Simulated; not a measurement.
# Pt4Ho2, r2SCAN: a self-consistent calculation at fixed positions

Program: an electronic-structure code (development build), plane waves with its own PAW datasets. The cell is a known structure type with other elements put in, then strained and with its atoms displaced. It was generated, and needn't be a real material.

## Input

Lengths are in Å, energies in eV and positions fractional. Keys for the starting density, mixing and convergence are left out.

```yaml
crystal:
  lattice:
    - [-0.002964, 3.746486, 3.883313]
    - [3.624276, -0.001219, 3.881568]
    - [3.603368, 3.723833, 0.01969]
  atoms:
    - { symbol: Pt, position: [0.615526, 0.629276, 0.626177] }
    - { symbol: Pt, position: [0.122637, 0.623306, 0.625446] }
    - { symbol: Pt, position: [0.612448, 0.61147, 0.148194] }
    - { symbol: Pt, position: [0.632233, 0.122566, 0.618886] }
    - { symbol: Ho, position: [0.989331, 0.011932, 0.996573] }
    - { symbol: Ho, position: [0.237713, 0.264585, 0.252396] }
kpoints:
  mp_grid: { grid: [4, 4, 4], shift: [0.0, 0.0, 0.5] }
magnetization:
  spin_polarized: false
scf:
  occupations: { method: fermi_dirac }
  lower_state_search: standard
hamiltonian:
  pseudopotentials: { kind: paw }
  xc: r2scan
basis:
  ecutwfc: 500
```

## Result

- Free energy: -72809.4955 eV per cell, -12134.9159 eV per atom (its zero depends on the PAW datasets)
- Energy extrapolated to zero smearing: -72809.0962 eV per cell
- Valence electrons: 114
- k-points at the start of the run: 32
- Spin: not polarised

Electrons near each atom are the smooth valence density's integral over a sphere (radii in Å: Pt 1.40, Ho 1.40). The spheres may overlap, only waves up to 11 Å⁻¹ are summed, and the values aren't ionic charges.

| Atom | Electrons |
|---|---|
| Pt 1 | 17.33 |
| Pt 2 | 17.33 |
| Pt 3 | 17.35 |
| Pt 4 | 17.33 |
| Ho 5 | 19.03 |
| Ho 6 | 19.03 |

Long-wave Fourier components of the smooth valence density, as its integral over the cell times exp(-iG·r), in electrons:

| h k l | d, Å | Re | Im |
|---|---|---|---|
| 1 0 0 | 4.325 | -2.74 | 3.61 |
| 0 1 0 | 4.324 | -5.33 | 1.53 |
| 1 1 1 | 4.320 | -2.55 | -3.31 |
| 0 0 1 | 4.290 | -5.31 | 2.01 |
| 1 1 0 | 3.873 | 2.65 | 0.28 |
| 1 0 1 | 3.736 | 1.25 | 0.39 |
| 0 1 1 | 3.615 | -0.20 | 0.78 |
| 2 1 1 | 2.696 | 24.9 | 0.98 |
| 0 1 -1 | 2.681 | 25.0 | -4.22 |
| 1 2 1 | 2.649 | 24.4 | -1.16 |
| 1 0 -1 | 2.636 | 24.6 | -0.76 |
| 1 -1 0 | 2.606 | 23.9 | 5.07 |
| 1 1 2 | 2.590 | 24.2 | 1.52 |
| 2 2 1 | 2.317 | 21.5 | -23.0 |

This state isn't known to be the ground state.
